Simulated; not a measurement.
# O6Ti2Br2Sm2, a composed functional: a self-consistent calculation at fixed positions

Program: an electronic-structure code (development build), plane waves with its own PAW datasets. The cell is a known structure type with other elements put in, then strained and with its atoms displaced. It was generated, and needn't be a real material.

## Input

Lengths are in Å, energies in eV and positions fractional. Keys for the starting density, mixing and convergence are left out.

```yaml
crystal:
  lattice:
    - [0.037681, 3.950457, 0.000387]
    - [4.832695, -1.928792, -0.012118]
    - [-1.922267, 1.955472, -9.753228]
  atoms:
    - { symbol: O, position: [0.67368, 0.054309, 0.729558] }
    - { symbol: O, position: [0.364697, 0.945235, 0.266325] }
    - { symbol: Ti, position: [0.606808, 0.822964, 0.574611] }
    - { symbol: Ti, position: [0.370732, 0.2236, 0.433533] }
    - { symbol: O, position: [0.434645, 0.497634, 0.622184] }
    - { symbol: O, position: [0.585869, 0.532859, 0.367519] }
    - { symbol: Br, position: [0.087475, 0.314218, 0.08489] }
    - { symbol: Br, position: [0.904723, 0.677674, 0.9094] }
    - { symbol: Sm, position: [0.190063, 0.241519, 0.79796] }
    - { symbol: Sm, position: [0.807408, 0.779272, 0.221198] }
    - { symbol: O, position: [0.852003, 0.122926, 0.441594] }
    - { symbol: O, position: [0.175713, 0.895604, 0.56164] }
kpoints:
  mp_grid: { grid: [5, 4, 2], shift: [0.5, 0.0, 0.0] }
magnetization:
  spin_polarized: false
scf:
  occupations: { method: fermi_dirac }
  lower_state_search: "off"
hamiltonian:
  pseudopotentials: { kind: paw }
  xc:
    exchange: { pbe: { weight: 1.0, kappa: 1.093, mu: 0.2349 } }
    correlation: lda
basis:
  ecutwfc: 420
```

## Result

- Free energy: -30882.8175 eV per cell, -2573.5681 eV per atom (its zero depends on the PAW datasets)
- Energy extrapolated to zero smearing: -30882.4991 eV per cell
- Valence electrons: 106
- k-points at the start of the run: 22
- Spin: not polarised

Electrons near each atom are the smooth valence density's integral over a sphere (radii in Å: O 0.95, Ti 1.40, Br 1.40, Sm 1.40). The spheres may overlap, only waves up to 11 Å⁻¹ are summed, and the values aren't ionic charges.

| Atom | Electrons |
|---|---|
| O 1 | 5.89 |
| O 2 | 5.81 |
| Ti 3 | 12.55 |
| Ti 4 | 11.96 |
| O 5 | 5.83 |
| O 6 | 5.86 |
| Br 7 | 6.26 |
| Br 8 | 6.26 |
| Sm 9 | 13.83 |
| Sm 10 | 13.98 |
| O 11 | 5.77 |
| O 12 | 5.76 |

Long-wave Fourier components of the smooth valence density, as its integral over the cell times exp(-iG·r), in electrons:

| h k l | d, Å | Re | Im |
|---|---|---|---|
| 0 0 1 | 9.758 | -22.7 | 0.11 |
| 0 0 2 | 4.879 | -7.83 | 1.61 |
| 0 1 0 | 4.760 | 12.1 | -0.51 |
| 0 1 -1 | 4.645 | -21.7 | -0.75 |
| 0 1 1 | 3.986 | 3.07 | -0.87 |
| 0 1 -2 | 3.792 | -21.9 | 0.12 |
| 1 0 0 | 3.659 | -7.37 | 0.13 |
| 1 -1 1 | 3.611 | -16.3 | -2.50 |
| 1 0 1 | 3.561 | 29.4 | 0.06 |
| 1 -1 0 | 3.518 | 26.4 | 4.15 |
| 1 0 -1 | 3.306 | 9.61 | -0.41 |
| 1 -1 2 | 3.269 | 7.12 | 3.39 |
| 0 0 3 | 3.253 | -10.1 | 3.46 |
| 0 1 2 | 3.120 | 12.7 | -5.28 |

This state isn't known to be the ground state.
